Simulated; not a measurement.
# Ca2Ga4P4, PBE: a self-consistent calculation at fixed positions

Program: an electronic-structure code (development build), plane waves with its own PAW datasets. The cell is a known structure type with other elements put in, at an estimated volume. It was generated, and needn't be a real material.

## Input

Lengths are in Å, energies in eV and positions fractional. Keys for the starting density, mixing and convergence are left out.

```yaml
crystal:
  lattice:
    - [1.937212, 3.355345, 0.0]
    - [-1.937212, 3.355345, 0.0]
    - [0.0, 0.0, 16.769259]
  atoms:
    - { symbol: Ca, position: [0.0, 0.0, 0.5] }
    - { symbol: Ca, position: [0.0, 0.0, 0.0] }
    - { symbol: Ga, position: [0.6667, 0.6666, 0.32934] }
    - { symbol: Ga, position: [0.3334, 0.3333, 0.82934] }
    - { symbol: Ga, position: [0.6667, 0.6666, 0.17066] }
    - { symbol: Ga, position: [0.3333, 0.3333, 0.67066] }
    - { symbol: P, position: [0.3333, 0.3334, 0.39679] }
    - { symbol: P, position: [0.6666, 0.6667, 0.89679] }
    - { symbol: P, position: [0.3333, 0.3334, 0.10321] }
    - { symbol: P, position: [0.6667, 0.6667, 0.60321] }
kpoints:
  mp_grid: { grid: [5, 5, 1], shift: [0.0, 0.0, 0.0] }
magnetization:
  spin_polarized: false
scf:
  occupations: { method: cold, width: 0.0111 }
  lower_state_search: "off"
hamiltonian:
  pseudopotentials: { kind: paw }
  xc: pbe
basis:
  ecutwfc: 420
```

## Result

- Free energy: -21794.8536 eV per cell, -2179.4854 eV per atom (its zero depends on the PAW datasets)
- Energy extrapolated to zero smearing: -21794.8536 eV per cell
- Valence electrons: 92
- k-points at the start of the run: 9
- Spin: not polarised

Electrons near each atom are the smooth valence density's integral over a sphere (radii in Å: Ca 1.40, Ga 1.40, P 1.39). The spheres may overlap, only waves up to 11 Å⁻¹ are summed, and the values aren't ionic charges.

| Atom | Electrons |
|---|---|
| Ca 1 | 8.60 |
| Ca 2 | 8.60 |
| Ga 3 | 11.95 |
| Ga 4 | 11.95 |
| Ga 5 | 11.95 |
| Ga 6 | 11.95 |
| P 7 | 4.63 |
| P 8 | 4.63 |
| P 9 | 4.63 |
| P 10 | 4.63 |

Long-wave Fourier components of the smooth valence density, as its integral over the cell times exp(-iG·r), in electrons:

| h k l | d, Å | Re | Im |
|---|---|---|---|
| 0 0 2 | 8.385 | -3.73 | 0.00 |
| 0 0 4 | 4.192 | -13.3 | 0.00 |
| 0 1 0 | 3.355 | -11.6 | 0.00 |
| 1 0 0 | 3.355 | -11.6 | 0.00 |
| 1 1 0 | 3.355 | -11.6 | 0.00 |
| 0 1 1 | 3.290 | 24.3 | 0.01 |
| 0 1 -1 | 3.290 | -24.3 | -0.01 |
| 1 0 1 | 3.290 | 24.3 | 0.00 |
| 1 0 -1 | 3.290 | -24.3 | 0.01 |
| 1 1 1 | 3.290 | -24.3 | 0.00 |
| 1 1 -1 | 3.290 | 24.3 | 0.01 |
| 0 1 2 | 3.115 | 20.6 | 0.00 |
| 0 1 -2 | 3.115 | 20.6 | 0.00 |
| 1 0 2 | 3.115 | 20.6 | -0.01 |

This state isn't known to be the ground state.
